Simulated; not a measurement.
# Nb3Mn3Si3, a composed functional: a self-consistent calculation at fixed positions

Program: an electronic-structure code (development build), plane waves with its own PAW datasets. The cell is strained, with displaced atoms. It was generated, and needn't be a real material.

## Input

Lengths are in Å, energies in eV and positions fractional. Keys for the starting density, mixing and convergence are left out.

```yaml
crystal:
  lattice:
    - [6.613077, 0.02045, 0.085315]
    - [-3.288828, 5.73305, -0.008916]
    - [0.047245, 0.021576, 3.56121]
  atoms:
    - { symbol: Nb, position: [0.570164, 0.959666, 0.518283] }
    - { symbol: Nb, position: [0.43666, 0.459027, 0.454918] }
    - { symbol: Nb, position: [0.009056, 0.60922, 0.579545] }
    - { symbol: Mn, position: [0.245352, 0.981006, 0.969508] }
    - { symbol: Mn, position: [0.786622, 0.779735, 0.992879] }
    - { symbol: Mn, position: [0.008932, 0.287611, 0.03331] }
    - { symbol: Si, position: [0.338587, 0.66217, 0.000993] }
    - { symbol: Si, position: [0.652477, 0.325883, 0.962451] }
    - { symbol: Si, position: [0.030938, 0.018198, 0.515852] }
kpoints:
  mp_grid: { grid: [3, 3, 5], shift: [0.5, 0.0, 0.5] }
magnetization:
  spin_polarized: false
scf:
  occupations: { method: gaussian, width: 0.2055 }
  lower_state_search: "off"
hamiltonian:
  pseudopotentials: { kind: paw }
  xc:
    exchange: { pbe: { weight: 1.0, kappa: 1.194, mu: 0.2068 } }
    correlation: { pbe: { weight: 1.0, beta: 0.0834 } }
basis:
  ecutwfc: 420
```

## Result

- Free energy: -27218.7071 eV per cell, -3024.3008 eV per atom (its zero depends on the PAW datasets)
- Energy extrapolated to zero smearing: -27218.6066 eV per cell
- Valence electrons: 96
- k-points at the start of the run: 23
- Spin: not polarised

Electrons near each atom are the smooth valence density's integral over a sphere (radii in Å: Nb 1.40, Mn 1.40, Si 1.40). The spheres may overlap, only waves up to 11 Å⁻¹ are summed, and the values aren't ionic charges.

| Atom | Electrons |
|---|---|
| Nb 1 | 11.34 |
| Nb 2 | 11.41 |
| Nb 3 | 11.43 |
| Mn 4 | 14.91 |
| Mn 5 | 14.81 |
| Mn 6 | 14.65 |
| Si 7 | 4.16 |
| Si 8 | 3.63 |
| Si 9 | 3.86 |

Long-wave Fourier components of the smooth valence density, as its integral over the cell times exp(-iG·r), in electrons:

| h k l | d, Å | Re | Im |
|---|---|---|---|
| 1 0 0 | 5.745 | 7.70 | -1.97 |
| 0 1 0 | 5.743 | 4.46 | 8.09 |
| 1 -1 0 | 5.715 | 3.80 | 1.11 |
| 0 0 1 | 3.560 | 12.9 | 3.46 |
| 1 1 0 | 3.322 | -14.4 | -6.25 |
| 2 -1 0 | 3.306 | -14.9 | 7.19 |
| 1 -2 0 | 3.305 | -16.5 | -12.2 |
| 1 0 1 | 3.066 | 17.3 | 1.85 |
| 1 -1 1 | 3.045 | 15.3 | -6.80 |
| 0 1 1 | 3.042 | 6.59 | 0.52 |
| 0 1 -1 | 3.010 | 17.3 | -4.85 |
| 1 -1 -1 | 2.999 | 2.95 | 2.28 |
| 1 0 -1 | 2.988 | 16.4 | -2.83 |
| 2 0 0 | 2.872 | 5.97 | 1.33 |

This state isn't known to be the ground state.
